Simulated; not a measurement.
# Cl9Mn3Cu3, r2SCAN: a self-consistent calculation at fixed positions

Program: an electronic-structure code (development build), plane waves with its own PAW datasets. The cell is a known structure type with other elements put in, then strained and with its atoms displaced. It was generated, and needn't be a real material.

## Input

Lengths are in Å, energies in eV and positions fractional. Keys for the starting density, mixing and convergence are left out.

```yaml
crystal:
  lattice:
    - [3.156558, 5.630949, 0.022234]
    - [-3.479195, 5.817223, 0.154752]
    - [-0.058965, -3.687663, 8.395983]
  atoms:
    - { symbol: Cl, position: [0.01666, 0.991654, 0.502375] }
    - { symbol: Cl, position: [0.50177, 0.000342, 0.505176] }
    - { symbol: Cl, position: [0.032295, 0.438692, 0.516487] }
    - { symbol: Cl, position: [0.291106, 0.244433, 0.200212] }
    - { symbol: Cl, position: [0.732857, 0.213423, 0.182425] }
    - { symbol: Cl, position: [0.236236, 0.707966, 0.167279] }
    - { symbol: Mn, position: [0.186656, 0.054765, 0.371177] }
    - { symbol: Mn, position: [0.041717, 0.003743, 0.020049] }
    - { symbol: Cu, position: [0.707269, 0.720877, 0.180877] }
    - { symbol: Cl, position: [0.763453, 0.786658, 0.8277] }
    - { symbol: Cl, position: [0.228084, 0.782088, 0.809626] }
    - { symbol: Cl, position: [0.811324, 0.2298, 0.822897] }
    - { symbol: Cu, position: [0.558605, 0.509973, 0.508641] }
    - { symbol: Mn, position: [0.891421, 0.920315, 0.654743] }
    - { symbol: Cu, position: [0.287252, 0.298576, 0.842929] }
kpoints:
  mp_grid: { grid: [4, 3, 2], shift: [0.0, 0.5, 0.5] }
magnetization:
  spin_polarized: false
scf:
  occupations: { method: fermi_dirac }
  lower_state_search: "off"
hamiltonian:
  pseudopotentials: { kind: paw }
  xc: r2scan
basis:
  ecutwfc: 500
```

## Result

- Free energy: -41356.2403 eV per cell, -2757.0827 eV per atom (its zero depends on the PAW datasets)
- Energy extrapolated to zero smearing: -41355.9937 eV per cell
- Valence electrons: 165
- k-points at the start of the run: 12
- Spin: not polarised

Electrons near each atom are the smooth valence density's integral over a sphere (radii in Å: Cl 1.28, Mn 1.40, Cu 1.40). The spheres may overlap, only waves up to 11 Å⁻¹ are summed, and the values aren't ionic charges.

| Atom | Electrons |
|---|---|
| Cl 1 | 6.47 |
| Cl 2 | 6.65 |
| Cl 3 | 6.21 |
| Cl 4 | 6.16 |
| Cl 5 | 6.20 |
| Cl 6 | 6.24 |
| Mn 7 | 15.14 |
| Mn 8 | 14.35 |
| Cu 9 | 17.74 |
| Cl 10 | 6.18 |
| Cl 11 | 6.41 |
| Cl 12 | 6.37 |
| Cu 13 | 17.75 |
| Mn 14 | 15.19 |
| Cu 15 | 17.74 |

Long-wave Fourier components of the smooth valence density, as its integral over the cell times exp(-iG·r), in electrons:

| h k l | d, Å | Re | Im |
|---|---|---|---|
| 0 0 1 | 8.447 | -7.33 | 0.14 |
| 0 1 0 | 5.785 | 21.2 | 0.95 |
| 1 1 -1 | 5.541 | 18.7 | 5.90 |
| 1 0 0 | 5.446 | 10.7 | -3.00 |
| 1 1 0 | 5.268 | 8.71 | -6.71 |
| 0 1 -1 | 5.232 | -3.86 | -0.12 |
| 1 0 -1 | 5.156 | 7.15 | -13.7 |
| 0 1 1 | 4.417 | 16.6 | -2.31 |
| 0 0 2 | 4.224 | 1.41 | -2.39 |
| 1 1 -2 | 4.184 | 18.3 | -5.93 |
| 1 0 1 | 4.158 | 14.7 | 1.64 |
| 1 1 1 | 3.848 | -37.8 | 14.3 |
| 1 0 -2 | 3.792 | -35.4 | -0.30 |
| 0 1 -2 | 3.748 | -30.9 | -5.88 |

This state isn't known to be the ground state.
